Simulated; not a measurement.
# Ru2Al2NbTe2, r2SCAN: a self-consistent calculation at fixed positions

Program: an electronic-structure code (development build), plane waves with its own PAW datasets. The cell is a stack of two films. It was generated, and needn't be a real material.

## Input

Lengths are in Å, energies in eV and positions fractional. Keys for the starting density, mixing and convergence are left out.

```yaml
crystal:
  lattice:
    - [4.133534, -0.020578, -0.01295]
    - [-0.023258, 4.708619, -0.023606]
    - [-0.02216, -0.035741, 7.083099]
  atoms:
    - { symbol: Ru, position: [0.956507, 0.3669, 0.304936] }
    - { symbol: Ru, position: [0.438472, 0.877079, 0.303747] }
    - { symbol: Al, position: [0.444248, 0.353628, 0.101743] }
    - { symbol: Nb, position: [0.938548, 0.879652, 0.096064] }
    - { symbol: Al, position: [0.372103, 0.43307, 0.491294] }
    - { symbol: Te, position: [0.88576, 0.680322, 0.683382] }
    - { symbol: Te, position: [0.378238, 0.168699, 0.845278] }
kpoints:
  mp_grid: { grid: [4, 4, 3], shift: [0.0, 0.5, 0.5] }
magnetization:
  spin_polarized: false
scf:
  occupations: { method: fermi_dirac }
  lower_state_search: "off"
hamiltonian:
  pseudopotentials: { kind: paw }
  xc: r2scan
basis:
  ecutwfc: 500
```

## Result

- Free energy: -31412.6818 eV per cell, -4487.5260 eV per atom (its zero depends on the PAW datasets)
- Energy extrapolated to zero smearing: -31412.6312 eV per cell
- Valence electrons: 83
- k-points at the start of the run: 24
- Spin: not polarised

Electrons near each atom are the smooth valence density's integral over a sphere (radii in Å: Ru 1.40, Al 1.40, Nb 1.40, Te 1.40). The spheres may overlap, only waves up to 11 Å⁻¹ are summed, and the values aren't ionic charges.

| Atom | Electrons |
|---|---|
| Ru 1 | 15.38 |
| Ru 2 | 15.22 |
| Al 3 | 3.06 |
| Nb 4 | 11.32 |
| Al 5 | 2.62 |
| Te 6 | 14.16 |
| Te 7 | 14.55 |

Long-wave Fourier components of the smooth valence density, as its integral over the cell times exp(-iG·r), in electrons:

| h k l | d, Å | Re | Im |
|---|---|---|---|
| 0 0 1 | 7.083 | 1.42 | -10.5 |
| 0 1 0 | 4.708 | 6.12 | 4.50 |
| 1 0 0 | 4.133 | 7.10 | 0.24 |
| 0 1 -1 | 3.939 | 9.54 | -1.70 |
| 0 1 1 | 3.903 | 11.7 | -8.47 |
| 1 0 -1 | 3.580 | -1.99 | -0.78 |
| 1 0 1 | 3.560 | -2.01 | -6.95 |
| 0 0 2 | 3.541 | -24.4 | 7.66 |
| 1 -1 0 | 3.122 | -5.06 | -12.2 |
| 1 1 0 | 3.091 | -23.3 | -3.98 |
| 1 -1 1 | 2.858 | 32.1 | 9.43 |
| 1 -1 -1 | 2.854 | -11.2 | -22.4 |
| 1 1 -1 | 2.845 | 20.8 | 18.9 |
| 0 1 -2 | 2.844 | -15.7 | -3.98 |

This state isn't known to be the ground state.
